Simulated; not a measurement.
# GaV4P8, a composed functional: a self-consistent calculation at fixed positions

Program: an electronic-structure code (development build), plane waves with its own PAW datasets. The cell is a known structure type with other elements put in, at an estimated volume. It was generated, and needn't be a real material.

## Input

Lengths are in Å, energies in eV and positions fractional. Keys for the starting density, mixing and convergence are left out.

```yaml
crystal:
  lattice:
    - [3.24362, 5.618109, 0.0]
    - [-3.24362, 5.618109, 0.0]
    - [0.0, -3.745406, 5.337494]
  atoms:
    - { symbol: Ga, position: [0.0, 0.0, 0.0] }
    - { symbol: V, position: [0.3944, 0.3944, 0.6003] }
    - { symbol: V, position: [0.8115, 0.3944, 0.6003] }
    - { symbol: V, position: [0.3944, 0.8115, 0.6003] }
    - { symbol: P, position: [0.1384, 0.1384, 0.4152] }
    - { symbol: P, position: [0.1344, 0.1344, 0.8551] }
    - { symbol: P, position: [0.5863, 0.1344, 0.8551] }
    - { symbol: P, position: [0.1344, 0.5863, 0.8551] }
    - { symbol: V, position: [0.3903, 0.3903, 0.1709] }
    - { symbol: P, position: [0.6245, 0.6245, 0.3677] }
    - { symbol: P, position: [0.1187, 0.6245, 0.3677] }
    - { symbol: P, position: [0.6245, 0.1187, 0.3677] }
    - { symbol: P, position: [0.6285, 0.6285, 0.8855] }
kpoints:
  mp_grid: { grid: [4, 4, 4], shift: [0.0, 0.0, 0.5] }
magnetization:
  spin_polarized: false
scf:
  occupations: { method: fermi_dirac }
  lower_state_search: "off"
hamiltonian:
  pseudopotentials: { kind: paw }
  xc: { exchange: { pbe: 0.79, slater: 0.21 }, correlation: lyp }
basis:
  ecutwfc: 420
```

## Result

- Free energy: -21322.7809 eV per cell, -1640.2139 eV per atom (its zero depends on the PAW datasets)
- Energy extrapolated to zero smearing: -21322.5727 eV per cell
- Valence electrons: 105
- k-points at the start of the run: 10
- Spin: not polarised

Electrons near each atom are the smooth valence density's integral over a sphere (radii in Å: Ga 1.40, V 1.40, P 1.39). The spheres may overlap, only waves up to 11 Å⁻¹ are summed, and the values aren't ionic charges.

| Atom | Electrons |
|---|---|
| Ga 1 | 12.82 |
| V 2 | 13.27 |
| V 3 | 13.27 |
| V 4 | 13.27 |
| P 5 | 4.81 |
| P 6 | 4.83 |
| P 7 | 4.83 |
| P 8 | 4.83 |
| V 9 | 13.24 |
| P 10 | 5.07 |
| P 11 | 5.07 |
| P 12 | 5.07 |
| P 13 | 4.99 |

Long-wave Fourier components of the smooth valence density, as its integral over the cell times exp(-iG·r), in electrons:

| h k l | d, Å | Re | Im |
|---|---|---|---|
| 0 0 1 | 5.338 | -11.4 | 11.0 |
| 0 1 0 | 5.301 | -11.5 | -11.5 |
| 1 0 0 | 5.301 | -11.5 | -11.5 |
| 1 1 -1 | 5.301 | -11.5 | 11.5 |
| 0 1 -1 | 4.599 | 18.9 | -0.25 |
| 1 0 -1 | 4.599 | 18.9 | -0.25 |
| 1 1 0 | 4.599 | 18.9 | 0.25 |
| 0 1 1 | 3.260 | 11.7 | -0.32 |
| 1 0 1 | 3.260 | 11.7 | -0.32 |
| 1 1 -2 | 3.260 | 11.7 | 0.32 |
| 1 2 -1 | 3.244 | 12.0 | 0.00 |
| 1 -1 0 | 3.244 | 12.0 | 0.00 |
| 2 1 -1 | 3.244 | 12.0 | 0.00 |
| 0 1 -2 | 2.782 | 15.6 | -11.8 |

This state isn't known to be the ground state.
